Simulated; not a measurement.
# Fe2C2O6, PBE: a self-consistent calculation at fixed positions

Program: an electronic-structure code (development build), plane waves with its own PAW datasets. The cell matches entry 9015604 of the Crystallography Open Database, at 1.048 times its volume per atom.

## Input

Lengths are in Å, energies in eV and positions fractional. Keys for the starting density, mixing and convergence are left out.

```yaml
crystal:
  lattice:
    - [2.29740412, 1.32640929, 4.53758393]
    - [-2.29740412, 1.32640929, 4.53758393]
    - [0.0, -2.65281858, 4.53758393]
  atoms:
    - { symbol: Fe, position: [0.0, 0.0, 0.0], spin: 4.0 }
    - { symbol: Fe, position: [0.5, 0.5, 0.5], spin: -4.0 }
    - { symbol: C, position: [0.25, 0.25, 0.25], spin: 0.0 }
    - { symbol: C, position: [0.75, 0.75, 0.75], spin: 0.0 }
    - { symbol: O, position: [0.53, 0.97, 0.25], spin: 0.0 }
    - { symbol: O, position: [0.25, 0.53, 0.97], spin: 0.0 }
    - { symbol: O, position: [0.97, 0.25, 0.53], spin: 0.0 }
    - { symbol: O, position: [0.47, 0.03, 0.75], spin: 0.0 }
    - { symbol: O, position: [0.75, 0.47, 0.03], spin: 0.0 }
    - { symbol: O, position: [0.03, 0.75, 0.47], spin: 0.0 }
kpoints:
  mp_grid: { grid: [5, 5, 5], shift: [0.0, 0.0, 0.0] }
magnetization:
  spin_polarized: true
scf:
  occupations: { method: fermi_dirac, width: 0.0115 }
hamiltonian:
  pseudopotentials: { kind: paw }
  xc: pbe
basis:
  ecutwfc: 420
```

## Result

- Free energy: -12863.1288 eV per cell, -1286.3129 eV per atom (its zero depends on the PAW datasets)
- Energy extrapolated to zero smearing: -12863.1281 eV per cell
- Valence electrons: 76
- k-points at the start of the run: 63 (the crystal's symmetry wasn't imposed)
- Spin: collinear
- Total spin moment of the cell: about 0.0 μB

Electrons near each atom are the smooth valence density's integral over a sphere (radii in Å: Fe 1.40, C 1.06, O 0.95). The spheres may overlap, only waves up to 11 Å⁻¹ are summed, and the values aren't ionic charges. The spin moments are the program's own, from other spheres that don't overlap.

| Atom | Electrons | Spin moment, μB |
|---|---|---|
| Fe 1 | 15.98 | 3.17 |
| Fe 2 | 15.98 | -3.17 |
| C 3 | 5.98 | 0.00 |
| C 4 | 5.98 | 0.00 |
| O 5 | 6.03 | 0.01 |
| O 6 | 6.03 | -0.01 |
| O 7 | 6.03 | 0.00 |
| O 8 | 6.03 | 0.01 |
| O 9 | 6.03 | -0.01 |
| O 10 | 6.03 | 0.00 |

Long-wave Fourier components of the smooth valence density, as its integral over the cell times exp(-iG·r), in electrons:

| h k l | d, Å | Re | Im |
|---|---|---|---|
| 0 0 1 | 3.819 | -0.04 | 0.00 |
| 1 0 0 | 3.819 | 0.04 | 0.00 |
| 1 1 0 | 3.435 | 13.6 | 0.00 |
| 0 1 1 | 3.435 | 13.6 | 0.00 |
| 1 0 1 | 3.435 | 13.7 | 0.00 |
| 1 1 2 | 2.586 | 29.2 | 0.00 |
| 2 1 1 | 2.586 | 29.2 | 0.00 |
| 1 2 1 | 2.586 | 29.0 | 0.00 |
| 1 0 -1 | 2.297 | 12.4 | 0.00 |
| 0 1 -1 | 2.297 | 12.5 | 0.00 |
| 1 -1 0 | 2.297 | 12.5 | 0.00 |
| 2 2 2 | 2.269 | -5.04 | 0.00 |
| 2 2 1 | 2.247 | 0.05 | 0.00 |
| 1 2 2 | 2.247 | -0.05 | 0.00 |

This state isn't known to be the ground state.
